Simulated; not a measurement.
# Pr2Ru5Ga9, r2SCAN: a self-consistent calculation at fixed positions

Program: an electronic-structure code (development build), plane waves with its own PAW datasets. The cell is a known structure type with other elements put in, at an estimated volume. It was generated, and needn't be a real material.

## Input

Lengths are in Å, energies in eV and positions fractional. Keys for the starting density, mixing and convergence are left out.

```yaml
crystal:
  lattice:
    - [0.0, 6.184764, 0.0]
    - [6.184764, 0.0, 0.0]
    - [3.092382, 3.092382, -6.783371]
  atoms:
    - { symbol: Pr, position: [0.5, 0.0, 0.0] }
    - { symbol: Pr, position: [0.0, 0.5, 0.0] }
    - { symbol: Ru, position: [0.1797, 0.1797, 0.6406] }
    - { symbol: Ru, position: [0.8203, 0.8203, 0.3594] }
    - { symbol: Ru, position: [0.75, 0.25, 0.5] }
    - { symbol: Ru, position: [0.25, 0.75, 0.5] }
    - { symbol: Ru, position: [0.5, 0.5, 0.0] }
    - { symbol: Ga, position: [0.4404, 0.4404, 0.6999] }
    - { symbol: Ga, position: [0.4404, 0.8597, 0.6999] }
    - { symbol: Ga, position: [0.8597, 0.8597, 0.6999] }
    - { symbol: Ga, position: [0.8597, 0.4404, 0.6999] }
    - { symbol: Ga, position: [0.5596, 0.1403, 0.3001] }
    - { symbol: Ga, position: [0.5596, 0.5596, 0.3001] }
    - { symbol: Ga, position: [0.1403, 0.5596, 0.3001] }
    - { symbol: Ga, position: [0.1403, 0.1403, 0.3001] }
    - { symbol: Ga, position: [0.0, 0.0, 0.0] }
kpoints:
  mp_grid: { grid: [3, 3, 3], shift: [0.0, 0.0, 0.5] }
magnetization:
  spin_polarized: false
scf:
  occupations: { method: fermi_dirac }
  lower_state_search: standard
hamiltonian:
  pseudopotentials: { kind: paw }
  xc: r2scan
basis:
  ecutwfc: 500
```

## Result

- Free energy: -77469.6775 eV per cell, -4841.8548 eV per atom (its zero depends on the PAW datasets)
- Energy extrapolated to zero smearing: -77469.3161 eV per cell
- Valence electrons: 223
- k-points at the start of the run: 6
- Spin: not polarised

Electrons near each atom are the smooth valence density's integral over a sphere (radii in Å: Pr 1.40, Ru 1.40, Ga 1.40). The spheres may overlap, only waves up to 11 Å⁻¹ are summed, and the values aren't ionic charges.

| Atom | Electrons |
|---|---|
| Pr 1 | 10.54 |
| Pr 2 | 10.54 |
| Ru 3 | 15.19 |
| Ru 4 | 15.19 |
| Ru 5 | 15.38 |
| Ru 6 | 15.38 |
| Ru 7 | 15.20 |
| Ga 8 | 12.39 |
| Ga 9 | 12.39 |
| Ga 10 | 12.39 |
| Ga 11 | 12.39 |
| Ga 12 | 12.39 |
| Ga 13 | 12.39 |
| Ga 14 | 12.39 |
| Ga 15 | 12.39 |
| Ga 16 | 12.19 |

Long-wave Fourier components of the smooth valence density, as its integral over the cell times exp(-iG·r), in electrons:

| h k l | d, Å | Re | Im |
|---|---|---|---|
| 0 0 1 | 6.783 | -28.7 | 0.00 |
| 0 1 0 | 5.628 | -4.11 | 0.00 |
| 0 1 1 | 5.628 | -4.11 | 0.00 |
| 1 0 0 | 5.628 | -4.11 | 0.00 |
| 1 0 1 | 5.628 | -4.11 | 0.00 |
| 1 1 1 | 4.373 | 11.7 | 0.00 |
| 1 -1 0 | 4.373 | 11.7 | 0.00 |
| 1 1 0 | 3.676 | 13.9 | 0.00 |
| 1 1 2 | 3.676 | 13.9 | 0.00 |
| 1 -1 1 | 3.676 | 13.9 | 0.00 |
| 1 -1 -1 | 3.676 | 13.9 | 0.00 |
| 0 1 2 | 3.651 | -4.23 | 0.00 |
| 0 1 -1 | 3.651 | -4.23 | 0.00 |
| 1 0 2 | 3.651 | -4.23 | 0.00 |

This state isn't known to be the ground state.
